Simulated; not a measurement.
# Er3Ge2HgAl3, a composed functional: a self-consistent calculation at fixed positions

Program: an electronic-structure code (development build), plane waves with its own PAW datasets. The cell is a known structure type with other elements put in, at an estimated volume. It was generated, and needn't be a real material.

## Input

Lengths are in Å, energies in eV and positions fractional. Keys for the starting density, mixing and convergence are left out.

```yaml
crystal:
  lattice:
    - [7.050887, 0.0, 0.0]
    - [-3.525444, 6.106248, 0.0]
    - [0.0, 0.0, 4.278391]
  atoms:
    - { symbol: Er, position: [0.0, 0.40859, 0.5] }
    - { symbol: Er, position: [0.40859, 0.0, 0.5] }
    - { symbol: Er, position: [0.59141, 0.59141, 0.5] }
    - { symbol: Ge, position: [0.6667, 0.3333, 0.0] }
    - { symbol: Ge, position: [0.3333, 0.6667, 0.0] }
    - { symbol: Hg, position: [0.0, 0.0, 0.5] }
    - { symbol: Al, position: [0.7666, 0.0, 0.0] }
    - { symbol: Al, position: [0.2334, 0.2334, 0.0] }
    - { symbol: Al, position: [0.0, 0.7666, 0.0] }
kpoints:
  mp_grid: { grid: [3, 3, 4], shift: [0.0, 0.0, 0.5] }
magnetization:
  spin_polarized: false
scf:
  occupations: { method: fermi_dirac }
  lower_state_search: "off"
hamiltonian:
  pseudopotentials: { kind: paw }
  xc: { exchange: { rpbe: 0.14, pbe: 0.86 }, correlation: lda }
basis:
  ecutwfc: 420
```

## Result

- Free energy: -60729.7515 eV per cell, -6747.7502 eV per atom (its zero depends on the PAW datasets)
- Energy extrapolated to zero smearing: -60728.9539 eV per cell
- Valence electrons: 123
- k-points at the start of the run: 8
- Spin: not polarised

Electrons near each atom are the smooth valence density's integral over a sphere (radii in Å: Er 1.40, Ge 1.40, Hg 1.40, Al 1.40). The spheres may overlap, only waves up to 11 Å⁻¹ are summed, and the values aren't ionic charges.

| Atom | Electrons |
|---|---|
| Er 1 | 20.12 |
| Er 2 | 20.12 |
| Er 3 | 20.12 |
| Ge 4 | 13.14 |
| Ge 5 | 13.14 |
| Hg 6 | 18.97 |
| Al 7 | 2.13 |
| Al 8 | 2.13 |
| Al 9 | 2.13 |

Long-wave Fourier components of the smooth valence density, as its integral over the cell times exp(-iG·r), in electrons:

| h k l | d, Å | Re | Im |
|---|---|---|---|
| 1 -1 0 | 6.106 | -5.77 | 0.00 |
| 1 0 0 | 6.106 | -5.76 | 0.00 |
| 0 1 0 | 6.106 | -5.76 | 0.00 |
| 0 0 1 | 4.278 | -41.1 | 0.00 |
| 1 -2 0 | 3.525 | 14.4 | -30.5 |
| 2 -1 0 | 3.525 | 14.4 | 30.5 |
| 1 1 0 | 3.525 | 14.4 | -30.5 |
| 1 -1 1 | 3.504 | -12.7 | 0.00 |
| 1 -1 -1 | 3.504 | -12.7 | 0.00 |
| 0 1 1 | 3.504 | -12.7 | 0.00 |
| 0 1 -1 | 3.504 | -12.7 | 0.00 |
| 1 0 1 | 3.504 | -12.7 | 0.00 |
| 1 0 -1 | 3.504 | -12.7 | 0.00 |
| 2 -2 0 | 3.053 | 29.0 | 0.00 |

This state isn't known to be the ground state.
